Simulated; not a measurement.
# Pd2P2Sr2, r2SCAN0: a self-consistent calculation at fixed positions

Program: an electronic-structure code (development build), plane waves with its own PAW datasets. The cell is a known structure type with other elements put in, at an estimated volume. It was generated, and needn't be a real material.

## Input

Lengths are in Å, energies in eV and positions fractional. Keys for the starting density, mixing and convergence are left out.

```yaml
crystal:
  lattice:
    - [2.12584139, 3.68206384, 0.0]
    - [-2.12584139, 3.68206384, 0.0]
    - [0.0, 0.0, 7.79426808]
  atoms:
    - { symbol: Pd, position: [0.3333, 0.3334, 0.75], spin: 1.0 }
    - { symbol: Pd, position: [0.6666, 0.6667, 0.25], spin: 1.0 }
    - { symbol: P, position: [0.3333, 0.3334, 0.25] }
    - { symbol: P, position: [0.6666, 0.6667, 0.75] }
    - { symbol: Sr, position: [0.0, 0.0, 0.0] }
    - { symbol: Sr, position: [0.0, 0.0, 0.5] }
kpoints:
  mp_grid: { grid: [3, 3, 1], shift: [0, 0, 0] }
magnetization:
  spin_polarized: true
scf:
  occupations: { method: fermi_dirac }
  lower_state_search: full
hamiltonian:
  pseudopotentials: { kind: paw }
  xc: r2scan0
total_charge: -1
basis:
  ecutwfc: 500
```

## Result

The hybrid ran on the mesh above. Its free energy and density were then corrected to a 5×5×3 mesh, by adding the change that an r2SCAN run showed between the two meshes.

- Free energy: -22591.8318 eV per cell, -3765.3053 eV per atom (its zero depends on the PAW datasets)
- Valence electrons: 67
- Spin: collinear
- Total spin moment of the cell: about 0.1 μB

Electrons near each atom are the smooth valence density's integral over a sphere (radii in Å: Pd 1.40, P 1.39, Sr 1.40). The spheres may overlap, only waves up to 11 Å⁻¹ are summed, and the values aren't ionic charges. The spin moments are the program's own, from other spheres that don't overlap.

| Atom | Electrons | Spin moment, μB |
|---|---|---|
| Pd 1 | 17.64 | 0.02 |
| Pd 2 | 17.64 | 0.02 |
| P 3 | 4.79 | 0.02 |
| P 4 | 4.79 | 0.02 |
| Sr 5 | 8.16 | 0.00 |
| Sr 6 | 8.16 | 0.00 |

Long-wave Fourier components of the smooth valence density, as its integral over the cell times exp(-iG·r), in electrons:

| h k l | d, Å | Re | Im |
|---|---|---|---|
| 0 0 2 | 3.897 | -21.2 | 0.00 |
| 0 1 0 | 3.682 | -4.67 | 0.01 |
| 1 0 0 | 3.682 | -4.67 | -0.01 |
| 1 1 0 | 3.682 | -4.66 | 0.00 |
| 0 1 1 | 3.329 | 18.0 | -0.01 |
| 0 1 -1 | 3.329 | -18.0 | 0.01 |
| 1 0 1 | 3.329 | 18.0 | 0.01 |
| 1 0 -1 | 3.329 | -18.0 | -0.01 |
| 1 1 1 | 3.329 | -18.0 | 0.00 |
| 1 1 -1 | 3.329 | 18.0 | 0.00 |
| 0 1 2 | 2.676 | 19.9 | 0.00 |
| 0 1 -2 | 2.676 | 19.9 | 0.00 |
| 1 0 2 | 2.676 | 19.9 | 0.00 |
| 1 0 -2 | 2.676 | 19.9 | 0.00 |

This state isn't known to be the ground state.
